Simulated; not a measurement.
# B4Ir4Ca2, r2SCAN: a self-consistent calculation at fixed positions

Program: an electronic-structure code (development build), plane waves with its own PAW datasets. The cell is strained, with displaced atoms. It was generated, and needn't be a real material.

## Input

Lengths are in Å, energies in eV and positions fractional. Keys for the starting density, mixing and convergence are left out.

```yaml
crystal:
  lattice:
    - [0.046992, 4.614382, 2.891698]
    - [0.02726, -4.618791, 2.898643]
    - [5.381046, 0.013637, -2.827406]
  atoms:
    - { symbol: B, position: [0.330902, 0.667106, 0.989136] }
    - { symbol: B, position: [0.710282, 0.338842, 0.9429] }
    - { symbol: B, position: [0.459725, 0.545623, 0.490212] }
    - { symbol: B, position: [0.097854, 0.92793, 0.495421] }
    - { symbol: Ir, position: [0.329955, 0.333213, 0.724621] }
    - { symbol: Ir, position: [0.612678, 0.702688, 0.293812] }
    - { symbol: Ir, position: [0.388707, 0.865585, 0.779797] }
    - { symbol: Ir, position: [0.087343, 0.592776, 0.193468] }
    - { symbol: Ca, position: [0.021749, 0.012767, 0.994673] }
    - { symbol: Ca, position: [0.782323, 0.243563, 0.519659] }
kpoints:
  mp_grid: { grid: [4, 4, 4], shift: [0.5, 0.5, 0.0] }
magnetization:
  spin_polarized: false
scf:
  occupations: { method: methfessel_paxton, width: 0.2466 }
  lower_state_search: "off"
hamiltonian:
  pseudopotentials: { kind: paw }
  xc: r2scan
basis:
  ecutwfc: 500
```

## Result

- Free energy: -52067.5025 eV per cell, -5206.7503 eV per atom (its zero depends on the PAW datasets)
- Energy extrapolated to zero smearing: -52067.5050 eV per cell
- Valence electrons: 100
- k-points at the start of the run: 32
- Spin: not polarised

Electrons near each atom are the smooth valence density's integral over a sphere (radii in Å: B 1.15, Ir 1.40, Ca 1.40). The spheres may overlap, only waves up to 11 Å⁻¹ are summed, and the values aren't ionic charges.

| Atom | Electrons |
|---|---|
| B 1 | 3.83 |
| B 2 | 3.26 |
| B 3 | 3.38 |
| B 4 | 3.21 |
| Ir 5 | 16.63 |
| Ir 6 | 16.69 |
| Ir 7 | 16.47 |
| Ir 8 | 16.58 |
| Ca 9 | 8.53 |
| Ca 10 | 8.69 |

Long-wave Fourier components of the smooth valence density, as the integral over the cell of the density times exp(-iG·r), in electrons:

| h k l | d, Å | Re | Im |
|---|---|---|---|
| 0 0 1 | 5.417 | 1.40 | 3.05 |
| 1 -1 0 | 4.617 | -1.52 | 9.87 |
| 1 0 0 | 4.506 | -8.38 | -13.8 |
| 0 1 0 | 4.503 | -7.39 | 12.1 |
| 0 1 -1 | 4.439 | -17.1 | -7.98 |
| 1 0 -1 | 4.426 | -9.70 | 5.94 |
| 1 -1 1 | 3.521 | 1.26 | -2.08 |
| 1 -1 -1 | 3.506 | -6.41 | -3.03 |
| 1 0 1 | 2.941 | 22.9 | -20.8 |
| 0 1 1 | 2.936 | 20.1 | 18.3 |
| 1 1 -1 | 2.894 | -0.96 | -1.63 |
| 0 1 -2 | 2.882 | 19.1 | -22.4 |
| 1 0 -2 | 2.875 | 22.7 | 26.1 |
| 0 0 2 | 2.708 | -16.5 | -0.53 |

This state isn't known to be the ground state.
